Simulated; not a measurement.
# GdSb, r2SCAN: a self-consistent calculation at fixed positions

Program: an electronic-structure code (development build), plane waves with its own PAW datasets. The cell is a known structure type with other elements put in, then strained and with its atoms displaced. It was generated, and needn't be a real material.

## Input

Lengths are in Å, energies in eV and positions fractional. Keys for the starting density, mixing and convergence are left out.

```yaml
crystal:
  lattice:
    - [-0.092249, 3.216905, 3.247666]
    - [3.092561, 0.008775, 3.146642]
    - [3.133962, 3.157283, -0.032627]
  atoms:
    - { symbol: Gd, position: [0.008769, 0.978732, 0.948238] }
    - { symbol: Sb, position: [0.50365, 0.4951, 0.537923] }
kpoints:
  mp_grid: { grid: [5, 5, 5], shift: [0.0, 0.0, 0.5] }
magnetization:
  spin_polarized: false
scf:
  occupations: { method: fermi_dirac }
  lower_state_search: standard
hamiltonian:
  pseudopotentials: { kind: paw }
  xc: r2scan
basis:
  ecutwfc: 500
```

## Result

- Free energy: -15839.4603 eV per cell, -7919.7301 eV per atom (its zero depends on the PAW datasets)
- Energy extrapolated to zero smearing: -15839.3836 eV per cell
- Valence electrons: 33
- k-points at the start of the run: 63
- Spin: not polarised

Electrons near each atom are the smooth valence density's integral over a sphere (radii in Å: Gd 1.40, Sb 1.40). The spheres may overlap, only waves up to 11 Å⁻¹ are summed, and the values aren't ionic charges.

| Atom | Electrons |
|---|---|
| Gd 1 | 15.79 |
| Sb 2 | 13.30 |

Long-wave Fourier components of the smooth valence density, as the integral over the cell of the density times exp(-iG·r), in electrons:

| h k l | d, Å | Re | Im |
|---|---|---|---|
| 1 0 0 | 3.775 | 1.77 | -0.44 |
| 0 0 1 | 3.682 | 1.41 | 6.39 |
| 1 1 1 | 3.632 | 1.04 | 7.14 |
| 0 1 0 | 3.619 | 1.64 | 1.29 |
| 1 1 0 | 3.211 | 20.5 | 0.94 |
| 1 0 1 | 3.182 | 19.6 | 0.51 |
| 0 1 1 | 3.157 | 18.9 | 2.90 |
| 1 0 -1 | 2.300 | 14.1 | -1.53 |
| 2 1 1 | 2.284 | 14.1 | 1.04 |
| 1 -1 0 | 2.259 | 14.4 | -1.83 |
| 0 1 -1 | 2.237 | 14.0 | 0.28 |
| 1 1 2 | 2.224 | 11.6 | 2.17 |
| 1 2 1 | 2.206 | 13.0 | 2.61 |
| 2 1 0 | 1.969 | 0.86 | 0.23 |

This state isn't known to be the ground state. Spin polarisation was switched off, and a magnetic state may lie much lower.
